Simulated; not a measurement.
# Si4Pt4Ni, r2SCAN: a self-consistent calculation at fixed positions

Program: an electronic-structure code (development build), plane waves with its own PAW datasets. The cell is a crystal's, with a point defect. It was generated, and needn't be a real material.

## Input

Lengths are in Å, energies in eV and positions fractional. Keys for the starting density, mixing and convergence are left out.

```yaml
crystal:
  lattice:
    - [6.156044, 0.016983, -0.003549]
    - [0.01601, 5.797958, 0.005879]
    - [-0.002152, 0.003781, 3.722713]
  atoms:
    - { symbol: Si, position: [0.554184, 0.183994, 0.236363] }
    - { symbol: Si, position: [0.402293, 0.815497, 0.73773] }
    - { symbol: Si, position: [0.082866, 0.348925, 0.758293] }
    - { symbol: Si, position: [0.914499, 0.693418, 0.222637] }
    - { symbol: Pt, position: [0.193551, 0.019803, 0.243094] }
    - { symbol: Pt, position: [0.824319, 0.998313, 0.777212] }
    - { symbol: Pt, position: [0.704985, 0.489896, 0.81146] }
    - { symbol: Pt, position: [0.305715, 0.514114, 0.231984] }
    - { symbol: Ni, position: [0.642318, 0.75454, 0.381152] }
kpoints:
  mp_grid: { grid: [3, 3, 5], shift: [0.0, 0.5, 0.0] }
magnetization:
  spin_polarized: false
scf:
  occupations: { method: fermi_dirac }
  lower_state_search: "off"
hamiltonian:
  pseudopotentials: { kind: paw }
  xc: r2scan
basis:
  ecutwfc: 500
```

## Result

- Free energy: -58550.0679 eV per cell, -6505.5631 eV per atom (its zero depends on the PAW datasets)
- Energy extrapolated to zero smearing: -58550.0236 eV per cell
- Valence electrons: 106
- k-points at the start of the run: 23
- Spin: not polarised

Electrons near each atom are the smooth valence density's integral over a sphere (radii in Å: Si 1.40, Pt 1.40, Ni 1.38). The spheres may overlap, only waves up to 11 Å⁻¹ are summed, and the values aren't ionic charges.

| Atom | Electrons |
|---|---|
| Si 1 | 3.49 |
| Si 2 | 3.81 |
| Si 3 | 3.46 |
| Si 4 | 4.72 |
| Pt 5 | 17.16 |
| Pt 6 | 17.16 |
| Pt 7 | 17.38 |
| Pt 8 | 17.27 |
| Ni 9 | 19.10 |

Long-wave Fourier components of the smooth valence density, as its integral over the cell times exp(-iG·r), in electrons:

| h k l | d, Å | Re | Im |
|---|---|---|---|
| 1 0 0 | 6.156 | -7.76 | 12.1 |
| 0 1 0 | 5.798 | 0.10 | 15.6 |
| 1 1 0 | 4.232 | 4.17 | -10.4 |
| 1 -1 0 | 4.209 | 28.1 | 9.49 |
| 0 0 1 | 3.723 | -1.53 | -11.2 |
| 1 0 -1 | 3.187 | 38.1 | -11.9 |
| 1 0 1 | 3.184 | -25.8 | 4.49 |
| 0 1 1 | 3.135 | 5.97 | -10.4 |
| 0 1 -1 | 3.130 | -13.0 | -10.7 |
| 2 0 0 | 3.078 | -33.8 | -10.1 |
| 0 2 0 | 2.899 | 25.8 | -1.82 |
| 1 1 1 | 2.796 | 6.38 | 13.0 |
| 1 1 -1 | 2.794 | 14.1 | -3.65 |
| 1 -1 -1 | 2.792 | -9.48 | -0.13 |

This state isn't known to be the ground state.
